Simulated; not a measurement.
# Si4Er4Ir4, PBE: a self-consistent calculation at fixed positions

Program: an electronic-structure code (development build), plane waves with its own PAW datasets. The cell is a known structure type with other elements put in, at an estimated volume. It was generated, and needn't be a real material.

## Input

Lengths are in Å, energies in eV and positions fractional. Keys for the starting density, mixing and convergence are left out.

```yaml
crystal:
  lattice:
    - [6.102665, 0.0, 0.0]
    - [0.0, 6.102665, 0.0]
    - [0.0, 0.0, 6.102665]
  atoms:
    - { symbol: Si, position: [0.9089, 0.9089, 0.9089] }
    - { symbol: Si, position: [0.5911, 0.0911, 0.4089] }
    - { symbol: Si, position: [0.4089, 0.5911, 0.0911] }
    - { symbol: Si, position: [0.0911, 0.4089, 0.5911] }
    - { symbol: Er, position: [0.6183, 0.6183, 0.6183] }
    - { symbol: Er, position: [0.8817, 0.3817, 0.1183] }
    - { symbol: Er, position: [0.1183, 0.8817, 0.3817] }
    - { symbol: Er, position: [0.3817, 0.1183, 0.8817] }
    - { symbol: Ir, position: [0.32816, 0.32816, 0.32816] }
    - { symbol: Ir, position: [0.17184, 0.67184, 0.82816] }
    - { symbol: Ir, position: [0.82816, 0.17184, 0.67184] }
    - { symbol: Ir, position: [0.67184, 0.82816, 0.17184] }
kpoints:
  mp_grid: { grid: [3, 3, 3], shift: [0.0, 0.0, 0.0] }
magnetization:
  spin_polarized: false
scf:
  occupations: { method: fermi_dirac }
  lower_state_search: "off"
hamiltonian:
  pseudopotentials: { kind: paw }
  xc: pbe
basis:
  ecutwfc: 420
```

## Result

- Free energy: -98638.0763 eV per cell, -8219.8397 eV per atom (its zero depends on the PAW datasets)
- Energy extrapolated to zero smearing: -98636.9234 eV per cell
- Valence electrons: 172
- k-points at the start of the run: 4
- Spin: not polarised

Electrons near each atom are the smooth valence density's integral over a sphere (radii in Å: Si 1.40, Er 1.40, Ir 1.40). The spheres may overlap, only waves up to 11 Å⁻¹ are summed, and the values aren't ionic charges.

| Atom | Electrons |
|---|---|
| Si 1 | 4.38 |
| Si 2 | 4.38 |
| Si 3 | 4.38 |
| Si 4 | 4.38 |
| Er 5 | 20.00 |
| Er 6 | 20.00 |
| Er 7 | 20.00 |
| Er 8 | 20.00 |
| Ir 9 | 16.49 |
| Ir 10 | 16.49 |
| Ir 11 | 16.49 |
| Ir 12 | 16.49 |

Long-wave Fourier components of the smooth valence density, as the integral over the cell of the density times exp(-iG·r), in electrons:

| h k l | d, Å | Re | Im |
|---|---|---|---|
| 0 1 1 | 4.315 | 0.00 | -9.17 |
| 0 1 -1 | 4.315 | 0.00 | -9.17 |
| 1 0 1 | 4.315 | 0.00 | -9.17 |
| 1 0 -1 | 4.315 | 0.00 | 9.17 |
| 1 1 0 | 4.315 | 0.00 | -9.17 |
| 1 -1 0 | 4.315 | 0.00 | -9.17 |
| 1 1 1 | 3.523 | -26.5 | 10.8 |
| 1 1 -1 | 3.523 | -26.5 | -10.8 |
| 1 -1 1 | 3.523 | -26.5 | -10.8 |
| 1 -1 -1 | 3.523 | -26.5 | 10.8 |
| 0 0 2 | 3.051 | -15.8 | 0.00 |
| 0 2 0 | 3.051 | -15.8 | 0.00 |
| 2 0 0 | 3.051 | -15.8 | 0.00 |
| 0 1 2 | 2.729 | 0.00 | 28.4 |

This state isn't known to be the ground state. Spin polarisation was switched off, and a magnetic state may lie much lower.
